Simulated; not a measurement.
# Cl6Cs2RbHo, r2SCAN: a self-consistent calculation at fixed positions

Program: an electronic-structure code (development build), plane waves with its own PAW datasets. The cell is a known structure type with other elements put in, at an estimated volume. It was generated, and needn't be a real material.

## Input

Lengths are in Å, energies in eV and positions fractional. Keys for the starting density, mixing and convergence are left out.

```yaml
crystal:
  lattice:
    - [0.0, 5.526109, 5.526109]
    - [5.526109, 0.0, 5.526109]
    - [5.526109, 5.526109, 0.0]
  atoms:
    - { symbol: Cl, position: [0.75, 0.25, 0.25] }
    - { symbol: Cl, position: [0.25, 0.75, 0.25] }
    - { symbol: Cl, position: [0.25, 0.75, 0.75] }
    - { symbol: Cl, position: [0.75, 0.25, 0.75] }
    - { symbol: Cl, position: [0.25, 0.25, 0.75] }
    - { symbol: Cl, position: [0.75, 0.75, 0.25] }
    - { symbol: Cs, position: [0.25, 0.25, 0.25] }
    - { symbol: Cs, position: [0.75, 0.75, 0.75] }
    - { symbol: Rb, position: [0.5, 0.5, 0.5] }
    - { symbol: Ho, position: [0.0, 0.0, 0.0] }
kpoints:
  mp_grid: { grid: [3, 3, 3], shift: [0.0, 0.0, 0.0] }
magnetization:
  spin_polarized: false
scf:
  occupations: { method: fermi_dirac }
  lower_state_search: standard
hamiltonian:
  pseudopotentials: { kind: paw }
  xc: r2scan
basis:
  ecutwfc: 500
```

## Result

- Free energy: -32501.1788 eV per cell, -3250.1179 eV per atom (its zero depends on the PAW datasets)
- Energy extrapolated to zero smearing: -32500.9898 eV per cell
- Valence electrons: 90
- k-points at the start of the run: 14 (the crystal's symmetry wasn't imposed)
- Spin: not polarised

Electrons near each atom are the smooth valence density's integral over a sphere (radii in Å: Cl 1.28, Cs 1.40, Rb 1.40, Ho 1.40). The spheres may overlap, only waves up to 11 Å⁻¹ are summed, and the values aren't ionic charges.

| Atom | Electrons |
|---|---|
| Cl 1 | 6.24 |
| Cl 2 | 6.24 |
| Cl 3 | 6.24 |
| Cl 4 | 6.24 |
| Cl 5 | 6.24 |
| Cl 6 | 6.24 |
| Cs 7 | 6.66 |
| Cs 8 | 6.66 |
| Rb 9 | 7.66 |
| Ho 10 | 18.64 |

Long-wave Fourier components of the smooth valence density, as its integral over the cell times exp(-iG·r), in electrons:

| h k l | d, Å | Re | Im |
|---|---|---|---|
| 0 0 1 | 6.381 | 11.0 | 0.00 |
| 0 1 0 | 6.381 | 11.0 | 0.00 |
| 1 0 0 | 6.381 | 11.0 | 0.00 |
| 1 1 1 | 6.381 | 11.0 | 0.00 |
| 0 1 1 | 5.526 | 23.9 | 0.00 |
| 1 0 1 | 5.526 | 23.9 | 0.00 |
| 1 1 0 | 5.526 | 23.9 | 0.00 |
| 0 1 -1 | 3.908 | 20.5 | 0.00 |
| 1 0 -1 | 3.908 | 20.5 | 0.00 |
| 1 1 2 | 3.908 | 20.5 | 0.00 |
| 1 2 1 | 3.908 | 20.5 | 0.00 |
| 1 -1 0 | 3.908 | 20.5 | 0.00 |
| 2 1 1 | 3.908 | 20.5 | 0.00 |
| 0 1 2 | 3.332 | 9.56 | 0.00 |

This state isn't known to be the ground state.
